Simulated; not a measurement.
# Ca2Al2Cl8O4, a composed functional: a self-consistent calculation at fixed positions

Program: an electronic-structure code (development build), plane waves with its own PAW datasets. The cell is a slab in vacuum. It was generated, and needn't be a real material.

## Input

Lengths are in Å, energies in eV and positions fractional. Keys for the starting density, mixing and convergence are left out.

```yaml
crystal:
  lattice:
    - [8.026864, 0.0, 0.0]
    - [-2.017179, -5.477493, 0.0]
    - [0.0, 0.0, 23.17296686]
  atoms:
    - { symbol: Ca, position: [0.333093, 0.314529, 0.40315069] }
    - { symbol: Ca, position: [0.406958, 0.472091, 0.59601999] }
    - { symbol: Al, position: [0.734224, 0.921814, 0.44339281] }
    - { symbol: Al, position: [0.000271, 0.877524, 0.55645149] }
    - { symbol: Cl, position: [0.611101, 0.178057, 0.43137] }
    - { symbol: Cl, position: [0.139315, 0.604812, 0.56644872] }
    - { symbol: Cl, position: [0.980543, 0.175533, 0.39609704] }
    - { symbol: Cl, position: [0.774071, 0.627222, 0.59635172] }
    - { symbol: Cl, position: [0.643183, 0.71429, 0.36680672] }
    - { symbol: Cl, position: [0.098832, 0.070833, 0.63319328] }
    - { symbol: Cl, position: [0.222778, 0.114021, 0.51151912] }
    - { symbol: Cl, position: [0.516794, 0.677439, 0.4855752] }
    - { symbol: O, position: [0.212397, 0.745164, 0.37671527] }
    - { symbol: O, position: [0.516974, 0.013429, 0.61639222] }
    - { symbol: O, position: [0.840936, 0.100557, 0.52772239] }
    - { symbol: O, position: [0.893711, 0.684296, 0.46354772] }
kpoints:
  mp_grid: { grid: [3, 4, 1], shift: [0.5, 0.0, 0.0] }
magnetization:
  spin_polarized: false
scf:
  occupations: { method: cold, width: 0.2467 }
  lower_state_search: "off"
hamiltonian:
  pseudopotentials: { kind: paw }
  xc:
    exchange: { pbe: { weight: 1.0, kappa: 1.277, mu: 0.1378 } }
    correlation: lyp
efield:
  axis: 3
  dipole_correction: true
  amplitude: 0.106
basis:
  ecutwfc: 420
```

## Result

- Free energy: -15408.0909 eV per cell, -963.0057 eV per atom (its zero depends on the PAW datasets)
- Energy extrapolated to zero smearing: -15408.0818 eV per cell
- Valence electrons: 106
- k-points at the start of the run: 7
- Spin: not polarised

Electrons near each atom are the smooth valence density's integral over a sphere (radii in Å: Ca 1.40, Al 1.40, Cl 1.28, O 0.95). The spheres may overlap, only waves up to 11 Å⁻¹ are summed, and the values aren't ionic charges.

| Atom | Electrons |
|---|---|
| Ca 1 | 8.33 |
| Ca 2 | 8.32 |
| Al 3 | 3.01 |
| Al 4 | 2.91 |
| Cl 5 | 6.31 |
| Cl 6 | 6.24 |
| Cl 7 | 6.20 |
| Cl 8 | 6.27 |
| Cl 9 | 6.28 |
| Cl 10 | 6.30 |
| Cl 11 | 6.34 |
| Cl 12 | 6.35 |
| O 13 | 5.15 |
| O 14 | 5.16 |
| O 15 | 5.31 |
| O 16 | 5.26 |

Long-wave Fourier components of the smooth valence density, as its integral over the cell times exp(-iG·r), in electrons:

| h k l | d, Å | Re | Im |
|---|---|---|---|
| 0 0 1 | 23.173 | -88.9 | -1.08 |
| 0 0 2 | 11.586 | 47.0 | 1.26 |
| 0 0 3 | 7.724 | -1.90 | -0.39 |
| 1 0 0 | 7.532 | -3.64 | -4.54 |
| 1 0 1 | 7.163 | 4.89 | 4.57 |
| 1 0 -1 | 7.163 | 0.39 | 1.26 |
| 1 0 2 | 6.315 | -3.24 | -1.15 |
| 1 0 -2 | 6.315 | 3.34 | 3.38 |
| 0 0 4 | 5.793 | -26.2 | -0.81 |
| 0 1 0 | 5.478 | 1.86 | 2.20 |
| 1 -1 0 | 5.407 | 19.2 | 4.14 |
| 1 0 3 | 5.393 | -0.15 | -3.29 |
| 1 0 -3 | 5.393 | -6.77 | -7.63 |
| 0 1 1 | 5.331 | -0.81 | -0.25 |

This state isn't known to be the ground state.
